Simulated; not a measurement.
# VF3Na, r2SCAN: a self-consistent calculation at fixed positions

Program: an electronic-structure code (development build), plane waves with its own PAW datasets. The cell is a known structure type with other elements put in, at an estimated volume. It was generated, and needn't be a real material.

## Input

Lengths are in Å, energies in eV and positions fractional. Keys for the starting density, mixing and convergence are left out.

```yaml
crystal:
  lattice:
    - [4.15214332, 0.0, 0.0]
    - [0.0, 4.15214332, 0.0]
    - [0.0, 0.0, 4.15214332]
  atoms:
    - { symbol: V, position: [0.0, 0.0, 0.0], spin: 3.0 }
    - { symbol: F, position: [0.5, 0.0, 0.0] }
    - { symbol: F, position: [0.0, 0.5, 0.0] }
    - { symbol: F, position: [0.0, 0.0, 0.5] }
    - { symbol: Na, position: [0.5, 0.5, 0.5] }
kpoints:
  mp_grid: { grid: [4, 4, 4], shift: [0.0, 0.0, 0.0] }
magnetization:
  spin_polarized: true
scf:
  occupations: { method: fermi_dirac, width: 0.0143 }
hamiltonian:
  pseudopotentials: { kind: paw }
  xc: r2scan
basis:
  ecutwfc: 500
```

## Result

- Free energy: -6840.8135 eV per cell, -1368.1627 eV per atom (its zero depends on the PAW datasets)
- Energy extrapolated to zero smearing: -6840.8135 eV per cell
- Valence electrons: 43
- k-points at the start of the run: 10
- Spin: collinear
- Total spin moment of the cell: about 3.0 μB

Electrons near each atom are the smooth valence density's integral over a sphere (radii in Å: V 1.40, F 0.96, Na 1.40). The spheres may overlap, only waves up to 11 Å⁻¹ are summed, and the values aren't ionic charges. The spin moments are the program's own, from other spheres that don't overlap.

| Atom | Electrons | Spin moment, μB |
|---|---|---|
| V 1 | 12.28 | 2.27 |
| F 2 | 6.75 | 0.03 |
| F 3 | 6.75 | 0.03 |
| F 4 | 6.75 | 0.03 |
| Na 5 | 8.07 | 0.00 |

Long-wave Fourier components of the smooth valence density, as its integral over the cell times exp(-iG·r), in electrons:

| h k l | d, Å | Re | Im |
|---|---|---|---|
| 0 0 1 | 4.152 | 8.90 | 0.00 |
| 0 1 0 | 4.152 | 8.90 | 0.00 |
| 1 0 0 | 4.152 | 8.90 | 0.00 |
| 0 1 1 | 2.936 | 9.36 | 0.00 |
| 0 1 -1 | 2.936 | 9.36 | 0.00 |
| 1 0 1 | 2.936 | 9.36 | 0.00 |
| 1 0 -1 | 2.936 | 9.36 | 0.00 |
| 1 1 0 | 2.936 | 9.36 | 0.00 |
| 1 -1 0 | 2.936 | 9.36 | 0.00 |
| 1 1 1 | 2.397 | -13.2 | 0.00 |
| 1 1 -1 | 2.397 | -13.2 | 0.00 |
| 1 -1 1 | 2.397 | -13.2 | 0.00 |
| 1 -1 -1 | 2.397 | -13.2 | 0.00 |
| 0 0 2 | 2.076 | 24.1 | 0.00 |

This state isn't known to be the ground state.
